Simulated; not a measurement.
# Tm4GaGe4Ni2, PBE: a self-consistent calculation at fixed positions

Program: an electronic-structure code (development build), plane waves with its own PAW datasets. The cell is a known structure type with other elements put in, at an estimated volume. It was generated, and needn't be a real material.

## Input

Lengths are in Å, energies in eV and positions fractional. Keys for the starting density, mixing and convergence are left out.

```yaml
crystal:
  lattice:
    - [0.0, 4.130089, 0.0]
    - [7.545002, -2.065044, 0.0]
    - [2.184425, 0.0, -6.515334]
  atoms:
    - { symbol: Tm, position: [0.4094, 0.8188, 0.38885] }
    - { symbol: Tm, position: [0.5906, 0.1812, 0.61115] }
    - { symbol: Tm, position: [0.3447, 0.6894, 0.93666] }
    - { symbol: Tm, position: [0.6553, 0.3106, 0.06334] }
    - { symbol: Ga, position: [0.0, 0.0, 0.0] }
    - { symbol: Ge, position: [0.20088, 0.40176, 0.7371] }
    - { symbol: Ge, position: [0.79912, 0.59824, 0.2629] }
    - { symbol: Ge, position: [0.06519, 0.13038, 0.33771] }
    - { symbol: Ge, position: [0.93481, 0.86962, 0.66229] }
    - { symbol: Ni, position: [0.21809, 0.43618, 0.3616] }
    - { symbol: Ni, position: [0.78191, 0.56382, 0.6384] }
kpoints:
  mp_grid: { grid: [5, 3, 3], shift: [0.5, 0.5, 0.0] }
magnetization:
  spin_polarized: false
scf:
  occupations: { method: fermi_dirac }
  lower_state_search: "off"
hamiltonian:
  pseudopotentials: { kind: paw }
  xc: pbe
basis:
  ecutwfc: 420
```

## Result

- Free energy: -84295.1367 eV per cell, -7663.1942 eV per atom (its zero depends on the PAW datasets)
- Energy extrapolated to zero smearing: -84294.3789 eV per cell
- Valence electrons: 197
- k-points at the start of the run: 23
- Spin: not polarised

Electrons near each atom are the smooth valence density's integral over a sphere (radii in Å: Tm 1.40, Ga 1.40, Ge 1.40, Ni 1.38). The spheres may overlap, only waves up to 11 Å⁻¹ are summed, and the values aren't ionic charges.

| Atom | Electrons |
|---|---|
| Tm 1 | 20.93 |
| Tm 2 | 20.93 |
| Tm 3 | 20.96 |
| Tm 4 | 20.96 |
| Ga 5 | 11.88 |
| Ge 6 | 13.17 |
| Ge 7 | 13.17 |
| Ge 8 | 13.21 |
| Ge 9 | 13.21 |
| Ni 10 | 17.82 |
| Ni 11 | 17.82 |

Long-wave Fourier components of the smooth valence density, as its integral over the cell times exp(-iG·r), in electrons:

| h k l | d, Å | Re | Im |
|---|---|---|---|
| 0 1 0 | 7.154 | -20.8 | 0.00 |
| 0 0 1 | 6.515 | -18.9 | 0.00 |
| 0 1 1 | 5.826 | -4.94 | 0.00 |
| 0 1 -1 | 4.198 | -0.16 | 0.00 |
| 1 0 0 | 3.968 | -7.18 | 0.00 |
| 1 -1 0 | 3.968 | -7.18 | 0.00 |
| 0 2 1 | 3.665 | -4.87 | 0.00 |
| 0 2 0 | 3.577 | -11.5 | 0.00 |
| 1 -1 -1 | 3.530 | -10.0 | 0.00 |
| 1 0 1 | 3.530 | -10.0 | 0.00 |
| 0 1 2 | 3.400 | -11.6 | 0.00 |
| 1 0 -1 | 3.264 | 9.53 | 0.00 |
| 1 -1 1 | 3.264 | 9.53 | 0.00 |
| 0 0 2 | 3.258 | 4.23 | 0.00 |

This state isn't known to be the ground state.
